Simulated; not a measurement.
# GaMn3C, B3LYP5: a self-consistent calculation at fixed positions

Program: an electronic-structure code (development build), plane waves with its own PAW datasets. The cell is strained, with displaced atoms. It was generated, and needn't be a real material.

## Input

Lengths are in Å, energies in eV and positions fractional. Keys for the starting density, mixing and convergence are left out.

```yaml
crystal:
  lattice:
    - [3.832532, -0.195663, -0.169656]
    - [-0.195663, 3.838102, 0.02811]
    - [-0.169656, 0.02811, 3.711995]
  atoms:
    - { symbol: Ga, position: [0.999553, 0.995265, 0.00246] }
    - { symbol: Mn, position: [0.00619, 0.494995, 0.500743] }
    - { symbol: Mn, position: [0.502072, 0.001142, 0.499331] }
    - { symbol: Mn, position: [0.488254, 0.508333, 0.005024] }
    - { symbol: C, position: [0.50075, 0.505386, 0.501836] }
kpoints:
  mp_grid: { grid: [3, 3, 3], shift: [0, 0, 0] }
magnetization:
  spin_polarized: false
scf:
  occupations: { method: cold, width: 0.1231 }
hamiltonian:
  pseudopotentials: { kind: paw }
  xc: b3lyp5
basis:
  ecutwfc: 420
```

## Result

The hybrid ran on the mesh above. Its free energy and density were then corrected to a 5×5×5 mesh, by adding the change that a BLYP run showed between the two meshes.

- Free energy: -15740.7129 eV per cell, -3148.1426 eV per atom (its zero depends on the PAW datasets)
- Valence electrons: 62
- k-points at the start of the run: 14
- Spin: not polarised

Electrons near each atom are the smooth valence density's integral over a sphere (radii in Å: Ga 1.40, Mn 1.40, C 1.06). The spheres may overlap, only waves up to 11 Å⁻¹ are summed, and the values aren't ionic charges.

| Atom | Electrons |
|---|---|
| Ga 1 | 12.33 |
| Mn 2 | 15.34 |
| Mn 3 | 15.30 |
| Mn 4 | 15.49 |
| C 5 | 4.44 |

Long-wave Fourier components of the smooth valence density, as its integral over the cell times exp(-iG·r), in electrons:

| h k l | d, Å | Re | Im |
|---|---|---|---|
| 0 1 0 | 3.823 | -4.51 | 0.56 |
| 1 0 0 | 3.806 | -4.48 | -1.15 |
| 0 0 1 | 3.701 | -4.43 | -0.49 |
| 1 -1 0 | 2.845 | 0.90 | 1.90 |
| 1 0 -1 | 2.780 | 1.01 | -0.70 |
| 0 1 1 | 2.670 | 0.96 | 1.13 |
| 0 1 -1 | 2.648 | 0.91 | 0.99 |
| 1 1 0 | 2.571 | 0.88 | 0.66 |
| 1 0 1 | 2.543 | 0.90 | -0.19 |
| 1 -1 -1 | 2.339 | 32.0 | 0.54 |
| 1 -1 1 | 2.180 | 30.2 | -0.21 |
| 1 1 -1 | 2.167 | 30.1 | 0.60 |
| 1 1 1 | 2.059 | 28.7 | -0.11 |
| 0 2 0 | 1.911 | 29.1 | -0.07 |

This state isn't known to be the ground state.
